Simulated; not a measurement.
# GaTl2Cl6, a composed functional: a self-consistent calculation at fixed positions

Program: an electronic-structure code (development build), plane waves with its own PAW datasets. The cell is a known structure type with other elements put in, at an estimated volume. It was generated, and needn't be a real material.

## Input

Lengths are in Å, energies in eV and positions fractional. Keys for the starting density, mixing and convergence are left out.

```yaml
crystal:
  lattice:
    - [0.0, 4.900751, 4.900751]
    - [4.900751, 0.0, 4.900751]
    - [4.900751, 4.900751, 0.0]
  atoms:
    - { symbol: Ga, position: [0.0, 0.0, 0.0] }
    - { symbol: Tl, position: [0.25, 0.25, 0.25] }
    - { symbol: Tl, position: [0.75, 0.75, 0.75] }
    - { symbol: Cl, position: [0.765, 0.235, 0.235] }
    - { symbol: Cl, position: [0.235, 0.765, 0.235] }
    - { symbol: Cl, position: [0.235, 0.765, 0.765] }
    - { symbol: Cl, position: [0.765, 0.235, 0.765] }
    - { symbol: Cl, position: [0.235, 0.235, 0.765] }
    - { symbol: Cl, position: [0.765, 0.765, 0.235] }
kpoints:
  mp_grid: { grid: [3, 3, 3], shift: [0.0, 0.0, 0.0] }
magnetization:
  spin_polarized: false
scf:
  occupations: { method: fermi_dirac, width: 0.0415 }
  lower_state_search: "off"
hamiltonian:
  pseudopotentials: { kind: paw }
  xc: { exchange: r2scan, correlation: pbe }
basis:
  ecutwfc: 500
```

## Result

- Free energy: -33214.5075 eV per cell, -3690.5008 eV per atom (its zero depends on the PAW datasets)
- Energy extrapolated to zero smearing: -33214.4705 eV per cell
- Valence electrons: 81
- k-points at the start of the run: 4
- Spin: not polarised

Electrons near each atom are the smooth valence density's integral over a sphere (radii in Å: Ga 1.40, Tl 1.40, Cl 1.28). The spheres may overlap, only waves up to 11 Å⁻¹ are summed, and the values aren't ionic charges.

| Atom | Electrons |
|---|---|
| Ga 1 | 12.35 |
| Tl 2 | 11.04 |
| Tl 3 | 11.04 |
| Cl 4 | 6.22 |
| Cl 5 | 6.22 |
| Cl 6 | 6.22 |
| Cl 7 | 6.22 |
| Cl 8 | 6.22 |
| Cl 9 | 6.22 |

Long-wave Fourier components of the smooth valence density, as its integral over the cell times exp(-iG·r), in electrons:

| h k l | d, Å | Re | Im |
|---|---|---|---|
| 0 0 1 | 5.659 | 14.6 | 0.00 |
| 0 1 0 | 5.659 | 14.6 | 0.00 |
| 1 0 0 | 5.659 | 14.6 | 0.00 |
| 1 1 1 | 5.659 | 14.6 | 0.00 |
| 0 1 1 | 4.901 | 2.32 | 0.00 |
| 1 0 1 | 4.901 | 2.32 | 0.00 |
| 1 1 0 | 4.901 | 2.32 | 0.00 |
| 0 1 -1 | 3.465 | 17.3 | 0.00 |
| 1 0 -1 | 3.465 | 17.3 | 0.00 |
| 1 1 2 | 3.465 | 17.3 | 0.00 |
| 1 2 1 | 3.465 | 17.3 | 0.00 |
| 1 -1 0 | 3.465 | 17.3 | 0.00 |
| 2 1 1 | 3.465 | 17.3 | 0.00 |
| 0 1 2 | 2.955 | 8.26 | 0.00 |

This state isn't known to be the ground state.
